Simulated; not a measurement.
# F6KYCs2, r2SCAN: a self-consistent calculation at fixed positions

Program: an electronic-structure code (development build), plane waves with its own PAW datasets. The cell is a slab in vacuum. It was generated, and needn't be a real material.

## Input

Lengths are in Å, energies in eV and positions fractional. Keys for the starting density, mixing and convergence are left out.

```yaml
crystal:
  lattice:
    - [9.61575, 0.0, 0.0]
    - [0.595773, 6.685334, 0.0]
    - [0.0, 0.0, 20.66995635]
  atoms:
    - { symbol: F, position: [0.605587, 0.385655, 0.54141276] }
    - { symbol: F, position: [0.380405, 0.617275, 0.47161708] }
    - { symbol: F, position: [0.15504, 0.387801, 0.5413269] }
    - { symbol: F, position: [0.888369, 0.655923, 0.45619001] }
    - { symbol: F, position: [0.883371, 0.103549, 0.45952129] }
    - { symbol: F, position: [0.38427, 0.165749, 0.47181314] }
    - { symbol: K, position: [0.880813, 0.380267, 0.54380999] }
    - { symbol: "Y", position: [0.378566, 0.379679, 0.5416411] }
    - { symbol: Cs, position: [0.638979, 0.886049, 0.54156742] }
    - { symbol: Cs, position: [0.135131, 0.880565, 0.5406833] }
kpoints:
  mp_grid: { grid: [2, 3, 1], shift: [0.0, 0.5, 0.0] }
magnetization:
  spin_polarized: false
scf:
  occupations: { method: fermi_dirac }
hamiltonian:
  pseudopotentials: { kind: paw }
  xc: r2scan
basis:
  ecutwfc: 500
efield:
  axis: 3
  dipole_correction: true
```

## Result

- Free energy: -21641.7604 eV per cell, -2164.1760 eV per atom (its zero depends on the PAW datasets)
- Energy extrapolated to zero smearing: -21641.6874 eV per cell
- Valence electrons: 80
- k-points at the start of the run: 4
- Spin: not polarised

Electrons near each atom are the smooth valence density's integral over a sphere (radii in Å: F 0.96, K 1.40, Y 1.40, Cs 1.40). The spheres may overlap, only waves up to 11 Å⁻¹ are summed, and the values aren't ionic charges.

| Atom | Electrons |
|---|---|
| F 1 | 6.71 |
| F 2 | 6.68 |
| F 3 | 6.72 |
| F 4 | 6.60 |
| F 5 | 6.61 |
| F 6 | 6.70 |
| K 7 | 7.85 |
| Y 8 | 9.04 |
| Cs 9 | 6.65 |
| Cs 10 | 6.65 |

Long-wave Fourier components of the smooth valence density, as its integral over the cell times exp(-iG·r), in electrons:

| h k l | d, Å | Re | Im |
|---|---|---|---|
| 0 0 1 | 20.670 | -76.6 | 6.50 |
| 0 0 2 | 10.335 | 66.9 | -11.5 |
| 1 0 0 | 9.578 | -1.99 | -2.48 |
| 1 0 1 | 8.690 | 3.41 | 0.94 |
| 1 0 -1 | 8.690 | 0.74 | 4.14 |
| 1 0 2 | 7.025 | -4.76 | 0.09 |
| 1 0 -2 | 7.025 | 0.02 | -5.63 |
| 0 0 3 | 6.890 | -52.8 | 14.3 |
| 0 1 0 | 6.685 | -12.3 | -10.9 |
| 0 1 1 | 6.361 | 15.1 | 7.24 |
| 0 1 -1 | 6.361 | 8.60 | 13.8 |
| 1 1 0 | 5.726 | 0.82 | 8.08 |
| 0 1 2 | 5.613 | -16.7 | -3.20 |
| 0 1 -2 | 5.613 | -4.39 | -15.8 |

This state isn't known to be the ground state.
